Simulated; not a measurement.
# I4CoNi3, PBE: a self-consistent calculation at fixed positions

Program: an electronic-structure code (development build), plane waves with its own PAW datasets. The cell is a crystal's, with a point defect. It was generated, and needn't be a real material.

## Input

Lengths are in Å, energies in eV and positions fractional. Keys for the starting density, mixing and convergence are left out.

```yaml
crystal:
  lattice:
    - [6.298829, 3.672433, -0.033656]
    - [-2.12744, 3.720636, -0.004638]
    - [-0.023867, -0.02259, 6.956986]
  atoms:
    - { symbol: I, position: [0.13454, 0.450509, 0.958702] }
    - { symbol: I, position: [0.701236, 0.022347, 0.984107] }
    - { symbol: I, position: [0.345292, 0.964061, 0.551093] }
    - { symbol: I, position: [0.821678, 0.515328, 0.572476] }
    - { symbol: Co, position: [0.15263, 0.447417, 0.347529] }
    - { symbol: Ni, position: [0.620235, 0.005851, 0.356627] }
    - { symbol: Ni, position: [0.351616, 0.996894, 0.901315] }
    - { symbol: Ni, position: [0.822399, 0.534829, 0.907509] }
kpoints:
  mp_grid: { grid: [3, 4, 3], shift: [0.5, 0.5, 0.5] }
magnetization:
  spin_polarized: false
scf:
  occupations: { method: fermi_dirac }
  lower_state_search: "off"
hamiltonian:
  pseudopotentials: { kind: paw }
  xc: pbe
basis:
  ecutwfc: 420
```

## Result

- Free energy: -52692.5162 eV per cell, -6586.5645 eV per atom (its zero depends on the PAW datasets)
- Energy extrapolated to zero smearing: -52692.2546 eV per cell
- Valence electrons: 139
- k-points at the start of the run: 18
- Spin: not polarised

Electrons near each atom are the smooth valence density's integral over a sphere (radii in Å: I 1.40, Co 1.39, Ni 1.38). The spheres may overlap, only waves up to 11 Å⁻¹ are summed, and the values aren't ionic charges.

| Atom | Electrons |
|---|---|
| I 1 | 15.19 |
| I 2 | 15.26 |
| I 3 | 15.13 |
| I 4 | 15.13 |
| Co 5 | 16.02 |
| Ni 6 | 17.28 |
| Ni 7 | 17.50 |
| Ni 8 | 18.22 |

Long-wave Fourier components of the smooth valence density, as its integral over the cell times exp(-iG·r), in electrons:

| h k l | d, Å | Re | Im |
|---|---|---|---|
| 1 0 0 | 7.291 | -2.30 | 4.50 |
| 0 0 1 | 6.957 | 9.98 | 9.68 |
| 1 0 -1 | 5.056 | 9.49 | 1.99 |
| 1 0 1 | 5.010 | 4.66 | 7.07 |
| 0 1 0 | 4.286 | 2.34 | -3.18 |
| 1 1 0 | 3.708 | -62.0 | -8.48 |
| 1 -1 0 | 3.681 | -49.9 | -0.93 |
| 0 1 -1 | 3.652 | 4.84 | 0.75 |
| 0 1 1 | 3.646 | -7.59 | -6.26 |
| 2 0 0 | 3.645 | -39.5 | -0.03 |
| 0 0 2 | 3.478 | 39.4 | 46.0 |
| 1 1 -1 | 3.281 | -35.6 | 3.96 |
| 1 1 1 | 3.264 | 27.9 | 4.95 |
| 1 -1 -1 | 3.257 | -34.0 | 2.86 |

This state isn't known to be the ground state.
